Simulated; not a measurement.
# SmIn3, PBE +U: a self-consistent calculation at fixed positions

Program: an electronic-structure code (development build), plane waves with its own PAW datasets. The cell is strained, with displaced atoms. It was generated, and needn't be a real material.

## Input

Lengths are in Å, energies in eV and positions fractional. Keys for the starting density, mixing and convergence are left out.

```yaml
crystal:
  lattice:
    - [4.743522, -0.003443, -0.050784]
    - [-0.003443, 4.521627, -0.052613]
    - [-0.050784, -0.052613, 4.687387]
  atoms:
    - { symbol: Sm, position: [0.012273, 0.007874, 0.007241], spin: 5.0 }
    - { symbol: In, position: [0.990497, 0.482164, 0.512724] }
    - { symbol: In, position: [0.502485, 0.031505, 0.502546] }
    - { symbol: In, position: [0.518564, 0.494977, 0.97523] }
kpoints:
  mp_grid: { grid: [4, 4, 4], shift: [0.0, 0.5, 0.5] }
magnetization:
  spin_polarized: true
scf:
  occupations: { method: fermi_dirac }
hamiltonian:
  pseudopotentials: { kind: paw }
  xc: pbe
  hubbard:
    projectors: all-electron-ortho-atomic
    sites: [{ species: Sm, l: f, u: 6.58, j: 0.97 }]
basis:
  ecutwfc: 420
```

## Result

- Free energy: -25038.7839 eV per cell, -6259.6960 eV per atom (its zero depends on the PAW datasets)
- Energy extrapolated to zero smearing: -25038.7415 eV per cell
- Valence electrons: 55
- k-points at the start of the run: 32
- Spin: collinear
- Total spin moment of the cell: about 6.2 μB

Electrons near each atom are the smooth valence density's integral over a sphere (radii in Å: Sm 1.40, In 1.40). The spheres may overlap, only waves up to 11 Å⁻¹ are summed, and the values aren't ionic charges. The spin moments are the program's own, from other spheres that don't overlap.

| Atom | Electrons | Spin moment, μB |
|---|---|---|
| Sm 1 | 13.91 | 5.84 |
| In 2 | 11.49 | 0.01 |
| In 3 | 11.47 | 0.01 |
| In 4 | 11.48 | 0.01 |

Eigenvalues of the Hubbard occupation matrices (spin up; spin down):

- Sm 1 4f: 0.00 0.92 0.96 0.98 0.98 0.99 0.99; 0.00 0.00 0.00 0.00 0.00 0.00 0.00

Long-wave Fourier components of the smooth valence density, as its integral over the cell times exp(-iG·r), in electrons:

| h k l | d, Å | Re | Im |
|---|---|---|---|
| 1 0 0 | 4.743 | 2.04 | 1.00 |
| 0 0 1 | 4.686 | 1.88 | 1.98 |
| 0 1 0 | 4.521 | 1.77 | -3.97 |
| 1 0 -1 | 3.370 | 1.81 | 0.77 |
| 1 0 1 | 3.298 | 1.31 | -1.57 |
| 0 1 -1 | 3.291 | 1.41 | 3.99 |
| 1 -1 0 | 3.275 | 1.42 | -2.50 |
| 1 1 0 | 3.269 | 1.56 | -1.56 |
| 0 1 1 | 3.217 | 1.60 | -0.42 |
| 1 1 -1 | 2.722 | 28.0 | -1.91 |
| 1 -1 1 | 2.687 | 28.0 | -0.30 |
| 1 -1 -1 | 2.682 | 27.7 | -0.37 |
| 1 1 1 | 2.643 | 27.3 | -1.74 |
| 2 0 0 | 2.371 | 24.2 | -1.87 |

A later search on this cell and these settings reached a lower state, so the state above isn't the ground state. An open f shell has many self-consistent states, and a run often ends in a higher one.
